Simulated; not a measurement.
# O, a composed functional: a self-consistent calculation at fixed positions

Program: an electronic-structure code (development build), plane waves with its own PAW datasets. The system is an isolated atom, molecule or cluster in a periodic box.

## Input

Lengths are in Å, energies in eV and positions fractional. Keys for the starting density, mixing and convergence are left out.

```yaml
crystal:
  lattice:
    - [9.750556, 0.0, 0.0]
    - [0.0, 8.964246, 0.0]
    - [0.0, 0.0, 9.712414]
  atoms:
    - { symbol: O, position: [0.009515, 0.162826, 0.369026] }
kpoints:
  mp_grid: { grid: [1, 1, 1], shift: [0.0, 0.0, 0.0] }
magnetization:
  spin_polarized: false
scf:
  occupations: { method: fermi_dirac }
  lower_state_search: "off"
hamiltonian:
  pseudopotentials: { kind: paw }
  xc:
    exchange: { pbe: { weight: 1.0, kappa: 0.749, mu: 0.2766 } }
    correlation: { pbe: { weight: 1.0, beta: 0.0698 } }
basis:
  ecutwfc: 420
```

## Result

- Free energy: -564.0421 eV per cell, -564.0421 eV per atom (its zero depends on the PAW datasets)
- Energy extrapolated to zero smearing: -563.8512 eV per cell
- Valence electrons: 6
- k-points at the start of the run: 1
- Spin: not polarised

Electrons near each atom are the smooth valence density's integral over a sphere (radii in Å: O 0.95). The spheres may overlap, only waves up to 11 Å⁻¹ are summed, and the values aren't ionic charges.

| Atom | Electrons |
|---|---|
| O 1 | 5.00 |

Long-wave Fourier components of the smooth valence density, as its integral over the cell times exp(-iG·r), in electrons:

| h k l | d, Å | Re | Im |
|---|---|---|---|
| 1 0 0 | 9.751 | 5.77 | -0.34 |
| 0 0 1 | 9.712 | -3.93 | -4.24 |
| 0 1 0 | 8.964 | 2.99 | -4.90 |
| 1 0 1 | 6.881 | -4.02 | -3.85 |
| 1 0 -1 | 6.881 | -3.54 | 4.30 |
| 1 1 0 | 6.599 | 2.59 | -4.89 |
| 1 -1 0 | 6.599 | 3.16 | 4.54 |
| 0 1 1 | 6.587 | -5.42 | 1.10 |
| 0 1 -1 | 6.587 | 1.50 | 5.33 |
| 1 1 1 | 5.458 | -5.16 | 1.37 |
| 1 1 -1 | 5.458 | 1.76 | 5.04 |
| 1 -1 1 | 5.458 | 1.14 | -5.21 |
| 1 -1 -1 | 5.458 | -5.29 | -0.75 |
| 2 0 0 | 4.875 | 5.15 | -0.62 |

This state isn't known to be the ground state.
